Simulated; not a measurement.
# Ta2C, r2SCAN with spin-orbit coupling: a self-consistent calculation at fixed positions

Program: an electronic-structure code (development build), plane waves with its own PAW datasets. The cell is strained, with displaced atoms. It was generated, and needn't be a real material.

## Input

Lengths are in Å, energies in eV and positions fractional. Keys for the starting density, mixing and convergence are left out.

```yaml
crystal:
  lattice:
    - [3.172742, -0.002866, 0.020151]
    - [-1.588853, 2.699806, 0.003821]
    - [0.032093, 0.025556, 5.002393]
  atoms:
    - { symbol: Ta, position: [0.371621, 0.70253, 0.230302] }
    - { symbol: Ta, position: [0.712806, 0.396854, 0.783991] }
    - { symbol: C, position: [0.035366, 0.983318, 0.989105] }
kpoints:
  mp_grid: { grid: [7, 7, 4], shift: [0.0, 0.0, 0.5] }
magnetization:
  noncollinear: true
  spin_orbit: true
scf:
  occupations: { method: fermi_dirac }
hamiltonian:
  pseudopotentials: { kind: paw_fr }
  xc: r2scan
basis:
  ecutwfc: 500
```

## Result

- Free energy: -20093.4353 eV per cell, -6697.8118 eV per atom (its zero depends on the PAW datasets)
- Energy extrapolated to zero smearing: -20093.4193 eV per cell
- Valence electrons: 30
- k-points at the start of the run: 98
- Spin: spinor wavefunctions, with every site's spin moment under 0.01 μB

Electrons near each atom are the smooth valence density's integral over a sphere (radii in Å: Ta 1.40, C 1.06). The spheres may overlap, only waves up to 11 Å⁻¹ are summed, and the values aren't ionic charges.

| Atom | Electrons |
|---|---|
| Ta 1 | 11.43 |
| Ta 2 | 11.70 |
| C 3 | 4.41 |

Long-wave Fourier components of the smooth valence density, as its integral over the cell times exp(-iG·r), in electrons:

| h k l | d, Å | Re | Im |
|---|---|---|---|
| 0 0 1 | 5.002 | 6.60 | 0.08 |
| 1 -1 0 | 2.737 | -3.13 | -0.99 |
| 1 0 0 | 2.733 | -3.25 | 1.02 |
| 0 1 0 | 2.698 | -4.14 | 2.24 |
| 0 0 2 | 2.501 | -7.61 | 1.14 |
| 1 0 1 | 2.415 | -6.93 | 2.53 |
| 1 -1 1 | 2.407 | 9.53 | -0.49 |
| 1 -1 -1 | 2.395 | -7.47 | -1.59 |
| 0 1 1 | 2.385 | 8.00 | -1.98 |
| 1 0 -1 | 2.382 | 8.93 | -2.11 |
| 0 1 -1 | 2.365 | -6.41 | 2.36 |
| 1 0 2 | 1.860 | 1.88 | -0.37 |
| 1 -1 2 | 1.852 | 5.35 | -0.34 |
| 0 1 2 | 1.844 | 5.32 | -1.57 |

This state isn't known to be the ground state.
